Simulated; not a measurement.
# NiAu2Se4, PBE: a self-consistent calculation at fixed positions

Program: an electronic-structure code (development build), plane waves with its own PAW datasets. The cell is a known structure type with other elements put in, then strained and with its atoms displaced. It was generated, and needn't be a real material.

## Input

Lengths are in Å, energies in eV and positions fractional. Keys for the starting density, mixing and convergence are left out.

```yaml
crystal:
  lattice:
    - [0.130636, 3.441613, 0.027222]
    - [3.040679, -1.604082, -0.035076]
    - [0.386488, -0.079956, -12.61524]
  atoms:
    - { symbol: Ni, position: [0.977456, 0.979578, 0.003332] }
    - { symbol: Au, position: [0.925852, 0.871075, 0.747124] }
    - { symbol: Au, position: [0.035406, 0.067082, 0.244698] }
    - { symbol: Se, position: [0.333143, 0.646781, 0.643165] }
    - { symbol: Se, position: [0.636784, 0.307313, 0.362297] }
    - { symbol: Se, position: [0.339219, 0.675716, 0.111205] }
    - { symbol: Se, position: [0.636007, 0.315669, 0.896807] }
kpoints:
  mp_grid: { grid: [6, 6, 2], shift: [0.0, 0.0, 0.5] }
magnetization:
  spin_polarized: false
scf:
  occupations: { method: fermi_dirac }
  lower_state_search: "off"
hamiltonian:
  pseudopotentials: { kind: paw }
  xc: pbe
basis:
  ecutwfc: 420
```

## Result

- Free energy: -54012.0883 eV per cell, -7716.0126 eV per atom (its zero depends on the PAW datasets)
- Energy extrapolated to zero smearing: -54012.0025 eV per cell
- Valence electrons: 120
- k-points at the start of the run: 36
- Spin: not polarised

Electrons near each atom are the smooth valence density's integral over a sphere (radii in Å: Ni 1.38, Au 1.40, Se 1.40). The spheres may overlap, only waves up to 11 Å⁻¹ are summed, and the values aren't ionic charges.

| Atom | Electrons |
|---|---|
| Ni 1 | 17.89 |
| Au 2 | 18.19 |
| Au 3 | 18.10 |
| Se 4 | 15.32 |
| Se 5 | 15.08 |
| Se 6 | 15.25 |
| Se 7 | 15.17 |

Long-wave Fourier components of the smooth valence density, as its integral over the cell times exp(-iG·r), in electrons:

| h k l | d, Å | Re | Im |
|---|---|---|---|
| 0 0 1 | 12.611 | 22.5 | -0.64 |
| 0 0 2 | 6.306 | -16.0 | -2.53 |
| 0 0 3 | 4.204 | 26.2 | -1.32 |
| 0 0 4 | 3.153 | -2.55 | 4.80 |
| 1 0 0 | 3.105 | 10.2 | 2.45 |
| 0 1 0 | 3.097 | 12.9 | 3.77 |
| 0 1 1 | 3.035 | -2.50 | -2.51 |
| 1 0 1 | 3.018 | 6.53 | 1.08 |
| 1 0 -1 | 3.011 | 16.6 | 2.44 |
| 0 1 -1 | 2.981 | 28.3 | 6.69 |
| 1 -1 0 | 2.911 | 15.9 | -1.44 |
| 1 -1 -1 | 2.856 | 8.64 | -1.11 |
| 0 1 2 | 2.823 | 31.6 | -1.49 |
| 1 -1 1 | 2.817 | 14.3 | 0.27 |

This state isn't known to be the ground state.
